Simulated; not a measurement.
# WAsCl4, PBE: a self-consistent calculation at fixed positions

Program: an electronic-structure code (development build), plane waves with its own PAW datasets. The cell is disordered. It was generated, and needn't be a real material.

## Input

Lengths are in Å, energies in eV and positions fractional. Keys for the starting density, mixing and convergence are left out.

```yaml
crystal:
  lattice:
    - [5.360418, -0.064078, 0.01893]
    - [0.224452, 5.177635, 0.127275]
    - [-0.161777, 0.13183, 6.349791]
  atoms:
    - { symbol: W, position: [0.115642, 0.084124, 0.111879] }
    - { symbol: As, position: [0.305819, 0.571549, 0.782078] }
    - { symbol: Cl, position: [0.624933, 0.077524, 0.395339] }
    - { symbol: Cl, position: [0.384259, 0.574545, 0.329739] }
    - { symbol: Cl, position: [0.770877, 0.592763, 0.03916] }
    - { symbol: Cl, position: [0.60193, 0.059175, 0.826427] }
kpoints:
  mp_grid: { grid: [4, 4, 3], shift: [0.5, 0.0, 0.0] }
magnetization:
  spin_polarized: false
scf:
  occupations: { method: fermi_dirac }
  lower_state_search: "off"
hamiltonian:
  pseudopotentials: { kind: paw }
  xc: pbe
basis:
  ecutwfc: 420
```

## Result

- Free energy: -19551.8495 eV per cell, -3258.6416 eV per atom (its zero depends on the PAW datasets)
- Energy extrapolated to zero smearing: -19551.7331 eV per cell
- Valence electrons: 57
- k-points at the start of the run: 24
- Spin: not polarised

Electrons near each atom are the smooth valence density's integral over a sphere (radii in Å: W 1.40, As 1.40, Cl 1.28). The spheres may overlap, only waves up to 11 Å⁻¹ are summed, and the values aren't ionic charges.

| Atom | Electrons |
|---|---|
| W 1 | 11.53 |
| As 2 | 13.30 |
| Cl 3 | 6.05 |
| Cl 4 | 6.02 |
| Cl 5 | 6.03 |
| Cl 6 | 6.04 |

Long-wave Fourier components of the smooth valence density, as its integral over the cell times exp(-iG·r), in electrons:

| h k l | d, Å | Re | Im |
|---|---|---|---|
| 0 0 1 | 6.345 | 12.5 | 0.44 |
| 1 0 0 | 5.357 | -8.21 | -10.0 |
| 0 1 0 | 5.176 | -1.62 | 0.99 |
| 1 0 -1 | 4.142 | 3.28 | 4.51 |
| 0 1 1 | 4.102 | -4.31 | -9.45 |
| 1 0 1 | 4.046 | 12.4 | -8.98 |
| 0 1 -1 | 3.926 | 6.03 | 9.05 |
| 1 1 0 | 3.784 | 8.39 | 5.29 |
| 1 -1 0 | 3.663 | 2.42 | 11.8 |
| 1 1 1 | 3.273 | -13.3 | -6.97 |
| 1 -1 -1 | 3.240 | 16.7 | 3.86 |
| 1 1 -1 | 3.227 | 11.2 | -10.8 |
| 0 0 2 | 3.173 | -7.99 | 4.83 |
| 1 -1 1 | 3.109 | -1.39 | -12.5 |

This state isn't known to be the ground state.
